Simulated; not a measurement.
# Br6Sr2ReDy, r2SCAN: a self-consistent calculation at fixed positions

Program: an electronic-structure code (development build), plane waves with its own PAW datasets. The cell is a slab in vacuum. It was generated, and needn't be a real material.

## Input

Lengths are in Å, energies in eV and positions fractional. Keys for the starting density, mixing and convergence are left out.

```yaml
crystal:
  lattice:
    - [7.251567, 0.0, 0.0]
    - [-3.780973, -6.130778, 0.0]
    - [0.0, 0.0, 21.4439734]
  atoms:
    - { symbol: Br, position: [0.332648, 0.140297, 0.46305014] }
    - { symbol: Br, position: [0.490546, 0.931369, 0.5989046] }
    - { symbol: Br, position: [0.983882, 0.513068, 0.59938614] }
    - { symbol: Br, position: [0.864397, 0.628427, 0.46116921] }
    - { symbol: Br, position: [0.944471, 0.963163, 0.60361824] }
    - { symbol: Br, position: [0.384042, 0.622032, 0.47365827] }
    - { symbol: Sr, position: [0.469985, 0.499076, 0.59687898] }
    - { symbol: Sr, position: [0.845196, 0.118244, 0.45760855] }
    - { symbol: Re, position: [0.167952, 0.787832, 0.51635832] }
    - { symbol: Dy, position: [0.527285, 0.465845, 0.39638176] }
kpoints:
  mp_grid: { grid: [3, 3, 1], shift: [0.0, 0.0, 0.0] }
magnetization:
  spin_polarized: false
scf:
  occupations: { method: fermi_dirac, width: 0.0188 }
  lower_state_search: standard
hamiltonian:
  pseudopotentials: { kind: paw }
  xc: r2scan
efield:
  axis: 3
  dipole_correction: true
  amplitude: 0.287
basis:
  ecutwfc: 500
```

## Result

- Free energy: -45367.6410 eV per cell, -4536.7641 eV per atom (its zero depends on the PAW datasets)
- Energy extrapolated to zero smearing: -45367.6196 eV per cell
- Valence electrons: 97
- k-points at the start of the run: 5
- Spin: not polarised

Electrons near each atom are the smooth valence density's integral over a sphere (radii in Å: Br 1.40, Sr 1.40, Re 1.40, Dy 1.40). The spheres may overlap, only waves up to 11 Å⁻¹ are summed, and the values aren't ionic charges.

| Atom | Electrons |
|---|---|
| Br 1 | 6.38 |
| Br 2 | 6.16 |
| Br 3 | 6.19 |
| Br 4 | 6.57 |
| Br 5 | 6.07 |
| Br 6 | 6.34 |
| Sr 7 | 7.90 |
| Sr 8 | 7.86 |
| Re 9 | 13.90 |
| Dy 10 | 18.19 |

Long-wave Fourier components of the smooth valence density, as its integral over the cell times exp(-iG·r), in electrons:

| h k l | d, Å | Re | Im |
|---|---|---|---|
| 0 0 1 | 21.444 | -84.7 | 0.29 |
| 0 0 2 | 10.722 | 53.7 | 0.88 |
| 0 0 3 | 7.148 | -18.2 | -4.01 |
| 1 -1 0 | 6.311 | 10.6 | -9.89 |
| 1 0 0 | 6.172 | -11.7 | -5.40 |
| 0 1 0 | 6.131 | -15.0 | 11.5 |
| 1 -1 1 | 6.054 | -11.5 | -0.67 |
| 1 -1 -1 | 6.054 | -2.48 | 18.9 |
| 1 0 1 | 5.931 | 11.6 | 15.6 |
| 1 0 -1 | 5.931 | 4.85 | -3.01 |
| 0 1 1 | 5.895 | 4.73 | -2.77 |
| 0 1 -1 | 5.895 | 18.1 | -19.9 |
| 1 -1 2 | 5.439 | 4.37 | 8.56 |
| 1 -1 -2 | 5.439 | -8.85 | -22.5 |

This state isn't known to be the ground state.
